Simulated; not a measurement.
# LiSn2In2, r2SCAN: a self-consistent calculation at fixed positions

Program: an electronic-structure code (development build), plane waves with its own PAW datasets. The cell is a crystal's, with a point defect. It was generated, and needn't be a real material.

## Input

Lengths are in Å, energies in eV and positions fractional. Keys for the starting density, mixing and convergence are left out.

```yaml
crystal:
  lattice:
    - [-3.366368, -0.00953, 3.400982]
    - [3.403551, 0.017944, 3.438165]
    - [0.027474, 6.830408, 0.008414]
  atoms:
    - { symbol: Li, position: [0.531313, 0.475159, 0.015851] }
    - { symbol: Sn, position: [0.010126, 0.968211, 0.008477] }
    - { symbol: Sn, position: [0.534642, 0.537701, 0.497714] }
    - { symbol: In, position: [0.913081, 0.481523, 0.171118] }
    - { symbol: In, position: [0.432033, 0.053327, 0.715501] }
kpoints:
  mp_grid: { grid: [4, 4, 3], shift: [0.5, 0.5, 0.5] }
magnetization:
  spin_polarized: false
scf:
  occupations: { method: fermi_dirac, width: 0.0788 }
  lower_state_search: "off"
hamiltonian:
  pseudopotentials: { kind: paw }
  xc: r2scan
basis:
  ecutwfc: 500
```

## Result

- Free energy: -23504.7159 eV per cell, -4700.9432 eV per atom (its zero depends on the PAW datasets)
- Energy extrapolated to zero smearing: -23504.6978 eV per cell
- Valence electrons: 57
- k-points at the start of the run: 24
- Spin: not polarised

Electrons near each atom are the smooth valence density's integral over a sphere (radii in Å: Li 1.40, Sn 1.40, In 1.40). The spheres may overlap, only waves up to 11 Å⁻¹ are summed, and the values aren't ionic charges.

| Atom | Electrons |
|---|---|
| Li 1 | 2.88 |
| Sn 2 | 12.28 |
| Sn 3 | 12.15 |
| In 4 | 11.63 |
| In 5 | 11.43 |

Long-wave Fourier components of the smooth valence density, as its integral over the cell times exp(-iG·r), in electrons:

| h k l | d, Å | Re | Im |
|---|---|---|---|
| 0 0 1 | 6.830 | 5.49 | 0.01 |
| 0 1 0 | 4.838 | -2.60 | -0.14 |
| 1 0 0 | 4.785 | -2.52 | 3.23 |
| 0 1 1 | 3.962 | 13.3 | 15.9 |
| 0 1 -1 | 3.934 | 8.98 | -16.9 |
| 1 0 -1 | 3.926 | 15.1 | 16.0 |
| 1 0 1 | 3.912 | 31.0 | -14.4 |
| 1 1 0 | 3.419 | 4.05 | -8.77 |
| 0 0 2 | 3.415 | 7.65 | -11.6 |
| 1 -1 0 | 3.385 | 5.81 | -12.1 |
| 1 1 1 | 3.061 | -2.20 | -0.37 |
| 1 1 -1 | 3.055 | 4.82 | 5.38 |
| 1 -1 -1 | 3.042 | -2.85 | -3.35 |
| 1 -1 1 | 3.023 | 1.40 | -3.37 |

This state isn't known to be the ground state.
